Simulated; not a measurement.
# CuO4Gd2, PBE: a self-consistent calculation at fixed positions

Program: an electronic-structure code (development build), plane waves with its own PAW datasets. The cell is strained, with displaced atoms. It was generated, and needn't be a real material.

## Input

Lengths are in Å, energies in eV and positions fractional. Keys for the starting density, mixing and convergence are left out.

```yaml
crystal:
  lattice:
    - [5.8e-05, 3.853501, 0.005874]
    - [3.869055, 5.8e-05, -0.004021]
    - [1.940693, 1.917816, -5.887764]
  atoms:
    - { symbol: Cu, position: [0.997019, 0.994051, 0.998885] }
    - { symbol: O, position: [0.465972, 0.003275, 0.003622] }
    - { symbol: O, position: [0.972872, 0.499701, 0.985011] }
    - { symbol: O, position: [0.773012, 0.242142, 0.482927] }
    - { symbol: O, position: [0.241157, 0.772739, 0.503992] }
    - { symbol: Gd, position: [0.384159, 0.362016, 0.307896] }
    - { symbol: Gd, position: [0.637518, 0.624828, 0.712903] }
kpoints:
  mp_grid: { grid: [5, 5, 3], shift: [0.5, 0.0, 0.5] }
magnetization:
  spin_polarized: false
scf:
  occupations: { method: fermi_dirac }
  lower_state_search: "off"
hamiltonian:
  pseudopotentials: { kind: paw }
  xc: pbe
basis:
  ecutwfc: 420
```

## Result

- Free energy: -27552.4241 eV per cell, -3936.0606 eV per atom (its zero depends on the PAW datasets)
- Energy extrapolated to zero smearing: -27551.7237 eV per cell
- Valence electrons: 79
- k-points at the start of the run: 38
- Spin: not polarised

Electrons near each atom are the smooth valence density's integral over a sphere (radii in Å: Cu 1.40, O 0.95, Gd 1.40). The spheres may overlap, only waves up to 11 Å⁻¹ are summed, and the values aren't ionic charges.

| Atom | Electrons |
|---|---|
| Cu 1 | 19.32 |
| O 2 | 5.67 |
| O 3 | 5.67 |
| O 4 | 5.71 |
| O 5 | 5.69 |
| Gd 6 | 16.05 |
| Gd 7 | 15.91 |

Long-wave Fourier components of the smooth valence density, as its integral over the cell times exp(-iG·r), in electrons:

| h k l | d, Å | Re | Im |
|---|---|---|---|
| 0 0 1 | 5.889 | 8.50 | 0.63 |
| 0 1 1 | 3.678 | 1.70 | 0.29 |
| 0 1 0 | 3.674 | 0.01 | -0.24 |
| 1 0 0 | 3.666 | -0.38 | 1.20 |
| 1 0 1 | 3.659 | 3.65 | 2.32 |
| 0 0 2 | 2.944 | 15.0 | 3.81 |
| 0 1 2 | 2.759 | 34.8 | -2.00 |
| 1 0 -1 | 2.754 | 29.9 | -0.43 |
| 0 1 -1 | 2.753 | 31.1 | 2.71 |
| 1 0 2 | 2.746 | 32.0 | -2.53 |
| 1 1 1 | 2.730 | 15.8 | -2.26 |
| 1 -1 0 | 2.730 | 16.4 | -4.09 |
| 1 -1 -1 | 2.480 | 8.48 | -1.72 |
| 1 1 0 | 2.478 | 12.5 | -1.37 |

This state isn't known to be the ground state.
